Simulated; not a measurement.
# I6Cs2Te, r2SCAN: a self-consistent calculation at fixed positions

Program: an electronic-structure code (development build), plane waves with its own PAW datasets. The cell matches entry 1534979 of the Crystallography Open Database, at 0.991 times its volume per atom.

## Input

Lengths are in Å, energies in eV and positions fractional. Keys for the starting density, mixing and convergence are left out.

```yaml
crystal:
  lattice:
    - [0.0, 5.831594, 5.831594]
    - [5.831594, 0.0, 5.831594]
    - [5.831594, 5.831594, 0.0]
  atoms:
    - { symbol: I, position: [0.75, 0.25, 0.25] }
    - { symbol: I, position: [0.25, 0.75, 0.25] }
    - { symbol: I, position: [0.25, 0.75, 0.75] }
    - { symbol: I, position: [0.75, 0.25, 0.75] }
    - { symbol: I, position: [0.25, 0.25, 0.75] }
    - { symbol: I, position: [0.75, 0.75, 0.25] }
    - { symbol: Cs, position: [0.25, 0.25, 0.25] }
    - { symbol: Cs, position: [0.75, 0.75, 0.75] }
    - { symbol: Te, position: [0.0, 0.0, 0.0] }
kpoints:
  mp_grid: { grid: [3, 3, 3], shift: [0.0, 0.0, 0.0] }
magnetization:
  spin_polarized: false
scf:
  occupations: { method: fermi_dirac }
  lower_state_search: "off"
hamiltonian:
  pseudopotentials: { kind: paw }
  xc: r2scan
basis:
  ecutwfc: 500
```

## Result

- Free energy: -63543.3004 eV per cell, -7060.3667 eV per atom (its zero depends on the PAW datasets)
- Energy extrapolated to zero smearing: -63543.3002 eV per cell
- Valence electrons: 136
- k-points at the start of the run: 4
- Spin: not polarised

Electrons near each atom are the smooth valence density's integral over a sphere (radii in Å: I 1.40, Cs 1.40, Te 1.40). The spheres may overlap, only waves up to 11 Å⁻¹ are summed, and the values aren't ionic charges.

| Atom | Electrons |
|---|---|
| I 1 | 15.08 |
| I 2 | 15.08 |
| I 3 | 15.08 |
| I 4 | 15.08 |
| I 5 | 15.08 |
| I 6 | 15.08 |
| Cs 7 | 6.66 |
| Cs 8 | 6.66 |
| Te 9 | 13.84 |

Long-wave Fourier components of the smooth valence density, as its integral over the cell times exp(-iG·r), in electrons:

| h k l | d, Å | Re | Im |
|---|---|---|---|
| 0 0 1 | 6.734 | 13.9 | 0.00 |
| 0 1 0 | 6.734 | 13.9 | 0.00 |
| 1 0 0 | 6.734 | 13.9 | 0.00 |
| 1 1 1 | 6.734 | 13.9 | 0.00 |
| 0 1 1 | 5.832 | 29.6 | 0.00 |
| 1 0 1 | 5.832 | 29.6 | 0.00 |
| 1 1 0 | 5.832 | 29.6 | 0.00 |
| 0 1 -1 | 4.124 | -4.37 | 0.00 |
| 1 0 -1 | 4.124 | -4.37 | 0.00 |
| 1 1 2 | 4.124 | -4.37 | 0.00 |
| 1 -1 0 | 4.124 | -4.37 | 0.00 |
| 1 2 1 | 4.124 | -4.37 | 0.00 |
| 2 1 1 | 4.124 | -4.37 | 0.00 |
| 0 1 2 | 3.517 | 10.4 | 0.00 |

This state isn't known to be the ground state.
